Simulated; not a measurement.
# Th8C16, revPBE: a self-consistent calculation at fixed positions

Program: an electronic-structure code (development build), plane waves with its own PAW datasets. The cell is disordered. It was generated, and needn't be a real material.

## Input

Lengths are in Å, energies in eV and positions fractional. Keys for the starting density, mixing and convergence are left out.

```yaml
crystal:
  lattice:
    - [7.188351, -0.575826, 0.168457]
    - [0.901804, 5.895556, 0.110679]
    - [0.947171, -0.697411, 7.812301]
  atoms:
    - { symbol: Th, position: [0.771856, 0.052046, 0.26629] }
    - { symbol: Th, position: [0.932185, 0.793675, 0.903673] }
    - { symbol: Th, position: [0.64113, 0.561773, 0.593637] }
    - { symbol: Th, position: [0.569201, 0.047127, 0.799158] }
    - { symbol: Th, position: [0.258134, 0.864445, 0.592626] }
    - { symbol: Th, position: [0.053697, 0.491268, 0.397073] }
    - { symbol: Th, position: [0.429063, 0.334721, 0.153075] }
    - { symbol: Th, position: [0.214218, 0.375779, 0.744458] }
    - { symbol: C, position: [0.384103, 0.705458, 0.838457] }
    - { symbol: C, position: [0.752057, 0.468934, 0.286372] }
    - { symbol: C, position: [0.60029, 0.728859, 0.186203] }
    - { symbol: C, position: [0.871398, 0.350774, 0.759991] }
    - { symbol: C, position: [0.054847, 0.770314, 0.177282] }
    - { symbol: C, position: [0.198126, 0.99206, 0.983707] }
    - { symbol: C, position: [0.893608, 0.482244, 0.095001] }
    - { symbol: C, position: [0.378222, 0.875721, 0.077815] }
    - { symbol: C, position: [0.462394, 0.640448, 0.360719] }
    - { symbol: C, position: [0.498385, 0.453739, 0.867042] }
    - { symbol: C, position: [0.399161, 0.896474, 0.290786] }
    - { symbol: C, position: [0.661267, 0.566287, 0.975184] }
    - { symbol: C, position: [0.220791, 0.647813, 0.008082] }
    - { symbol: C, position: [0.071406, 0.284619, 0.114941] }
    - { symbol: C, position: [0.786177, 0.30661, 0.969017] }
    - { symbol: C, position: [0.987105, 0.975206, 0.463943] }
kpoints:
  mp_grid: { grid: [3, 3, 3], shift: [0.5, 0.5, 0.0] }
magnetization:
  spin_polarized: false
scf:
  occupations: { method: fermi_dirac }
  lower_state_search: "off"
hamiltonian:
  pseudopotentials: { kind: paw }
  xc: revpbe
basis:
  ecutwfc: 420
```

## Result

- Free energy: -109970.0986 eV per cell, -4582.0874 eV per atom (its zero depends on the PAW datasets)
- Energy extrapolated to zero smearing: -109969.8764 eV per cell
- Valence electrons: 160
- k-points at the start of the run: 14
- Spin: not polarised

Electrons near each atom are the smooth valence density's integral over a sphere (radii in Å: Th 1.40, C 1.06). The spheres may overlap, only waves up to 11 Å⁻¹ are summed, and the values aren't ionic charges.

| Atom | Electrons |
|---|---|
| Th 1 | 8.80 |
| Th 2 | 8.96 |
| Th 3 | 8.93 |
| Th 4 | 8.87 |
| Th 5 | 9.01 |
| Th 6 | 8.85 |
| Th 7 | 8.88 |
| Th 8 | 8.92 |
| C 9 | 3.99 |
| C 10 | 3.83 |
| C 11 | 3.80 |
| C 12 | 3.67 |
| C 13 | 3.65 |
| C 14 | 3.60 |
| C 15 | 3.93 |
| C 16 | 3.76 |
| C 17 | 3.97 |
| C 18 | 4.13 |
| C 19 | 3.84 |
| C 20 | 3.87 |
| C 21 | 3.85 |
| C 22 | 3.64 |
| C 23 | 3.87 |
| C 24 | 3.49 |

Long-wave Fourier components of the smooth valence density, as the integral over the cell of the density times exp(-iG·r), in electrons:

| h k l | d, Å | Re | Im |
|---|---|---|---|
| 0 0 1 | 7.796 | 14.5 | -0.58 |
| 1 0 0 | 7.109 | -4.46 | -1.55 |
| 0 1 0 | 5.938 | -13.3 | 9.61 |
| 1 0 1 | 5.708 | 4.19 | -2.42 |
| 1 0 -1 | 4.891 | -8.66 | 6.55 |
| 0 1 -1 | 4.873 | 0.85 | -2.92 |
| 1 1 0 | 4.750 | 5.35 | -4.63 |
| 0 1 1 | 4.588 | 0.00 | -3.89 |
| 1 -1 0 | 4.386 | -6.66 | -1.83 |
| 1 1 1 | 4.155 | -0.36 | 6.78 |
| 1 -1 1 | 4.076 | 4.32 | -4.50 |
| 1 1 -1 | 3.964 | -1.61 | 7.69 |
| 0 0 2 | 3.898 | -7.58 | 1.67 |
| 1 0 2 | 3.664 | 2.93 | -0.18 |

This state isn't known to be the ground state.
